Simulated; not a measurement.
# Ge4Se4, a composed functional: a self-consistent calculation at fixed positions

Program: an electronic-structure code (development build), plane waves with its own PAW datasets. The cell is a known structure type with other elements put in, at an estimated volume, with no exact symmetry. It was generated, and needn't be a real material.

## Input

Lengths are in Å, energies in eV and positions fractional. Keys for the starting density, mixing and convergence are left out.

```yaml
crystal:
  lattice:
    - [10.62391958, -0.17499557, 0.15085542]
    - [-0.06113129, 3.68433329, -0.11090732]
    - [0.06210806, -0.13071216, 4.50361327]
  atoms:
    - { symbol: Ge, position: [0.376989, 0.248025, 0.176738] }
    - { symbol: Ge, position: [0.123193, 0.768194, 0.677865] }
    - { symbol: Ge, position: [0.867839, 0.263176, 0.318371] }
    - { symbol: Ge, position: [0.623514, 0.727936, 0.85121] }
    - { symbol: Se, position: [0.145205, 0.261805, 0.122557] }
    - { symbol: Se, position: [0.366034, 0.741677, 0.599329] }
    - { symbol: Se, position: [0.642828, 0.257208, 0.401412] }
    - { symbol: Se, position: [0.862368, 0.741533, 0.891666] }
kpoints:
  mp_grid: { grid: [2, 5, 4], shift: [0.5, 0.0, 0.0] }
magnetization:
  spin_polarized: false
scf:
  occupations: { method: fermi_dirac }
  lower_state_search: "off"
hamiltonian:
  pseudopotentials: { kind: paw }
  xc: { exchange: rpw86, correlation: pbe }
basis:
  ecutwfc: 420
```

## Result

- Free energy: -39316.6753 eV per cell, -4914.5844 eV per atom (its zero depends on the PAW datasets)
- Energy extrapolated to zero smearing: -39316.6538 eV per cell
- Valence electrons: 120
- k-points at the start of the run: 20
- Spin: not polarised

Electrons near each atom are the smooth valence density's integral over a sphere (radii in Å: Ge 1.40, Se 1.40). The spheres may overlap, only waves up to 11 Å⁻¹ are summed, and the values aren't ionic charges.

| Atom | Electrons |
|---|---|
| Ge 1 | 12.72 |
| Ge 2 | 12.61 |
| Ge 3 | 12.76 |
| Ge 4 | 12.63 |
| Se 5 | 15.08 |
| Se 6 | 15.06 |
| Se 7 | 15.10 |
| Se 8 | 15.07 |

Long-wave Fourier components of the smooth valence density, as its integral over the cell times exp(-iG·r), in electrons:

| h k l | d, Å | Re | Im |
|---|---|---|---|
| 1 0 0 | 10.617 | -0.99 | 0.64 |
| 2 0 0 | 5.308 | -10.6 | 0.51 |
| 0 0 1 | 4.496 | 0.37 | -2.04 |
| 1 0 1 | 4.180 | 10.2 | 1.53 |
| 1 0 -1 | 4.101 | 11.2 | 0.54 |
| 0 1 0 | 3.678 | -3.74 | -0.16 |
| 3 0 0 | 3.539 | -1.85 | -1.57 |
| 1 -1 0 | 3.510 | 0.84 | -2.73 |
| 2 0 1 | 3.477 | 7.41 | 2.00 |
| 1 1 0 | 3.442 | 1.09 | -1.86 |
| 2 0 -1 | 3.387 | -7.06 | -3.16 |
| 2 -1 0 | 3.069 | 5.13 | -3.57 |
| 2 1 0 | 2.979 | -3.80 | 2.87 |
| 0 1 -1 | 2.932 | 58.8 | 1.18 |

This state isn't known to be the ground state.
